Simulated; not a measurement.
# MgTe, r2SCAN: a self-consistent calculation at fixed positions

Program: an electronic-structure code (development build), plane waves with its own PAW datasets. The cell is a known structure type with other elements put in, then strained and with its atoms displaced. It was generated, and needn't be a real material.

## Input

Lengths are in Å, energies in eV and positions fractional. Keys for the starting density, mixing and convergence are left out.

```yaml
crystal:
  lattice:
    - [0.019359, 2.912543, 2.888849]
    - [2.931546, 0.000905, 2.907303]
    - [2.93534, 2.934791, -0.002889]
  atoms:
    - { symbol: Mg, position: [0.970855, 0.01838, 0.020397] }
    - { symbol: Te, position: [0.462661, 0.599265, 0.399268] }
kpoints:
  mp_grid: { grid: [5, 5, 5], shift: [0.0, 0.5, 0.0] }
magnetization:
  spin_polarized: false
scf:
  occupations: { method: fermi_dirac }
  lower_state_search: "off"
hamiltonian:
  pseudopotentials: { kind: paw }
  xc: r2scan
basis:
  ecutwfc: 500
```

## Result

- Free energy: -8922.8969 eV per cell, -4461.4484 eV per atom (its zero depends on the PAW datasets)
- Energy extrapolated to zero smearing: -8922.8969 eV per cell
- Valence electrons: 26
- k-points at the start of the run: 63
- Spin: not polarised

Electrons near each atom are the smooth valence density's integral over a sphere (radii in Å: Mg 1.40, Te 1.40). The spheres may overlap, only waves up to 11 Å⁻¹ are summed, and the values aren't ionic charges.

| Atom | Electrons |
|---|---|
| Mg 1 | 8.94 |
| Te 2 | 14.37 |

Long-wave Fourier components of the smooth valence density, as the integral over the cell of the density times exp(-iG·r), in electrons:

| h k l | d, Å | Re | Im |
|---|---|---|---|
| 0 0 1 | 3.377 | -1.06 | -7.21 |
| 1 1 1 | 3.373 | -2.76 | -3.00 |
| 0 1 0 | 3.372 | -1.11 | 5.30 |
| 1 0 0 | 3.343 | -2.85 | -1.08 |
| 0 1 1 | 2.924 | 16.0 | -1.61 |
| 1 0 1 | 2.923 | 12.9 | 7.35 |
| 1 1 0 | 2.899 | 15.4 | -2.97 |
| 1 1 2 | 2.075 | 9.76 | 3.64 |
| 0 1 -1 | 2.066 | 7.79 | -5.77 |
| 1 2 1 | 2.064 | 11.5 | -3.31 |
| 1 -1 0 | 2.059 | 9.62 | 6.36 |
| 1 0 -1 | 2.053 | 11.2 | -0.56 |
| 2 1 1 | 2.051 | 11.2 | 3.52 |
| 1 0 2 | 1.768 | 4.97 | -5.34 |

This state isn't known to be the ground state.
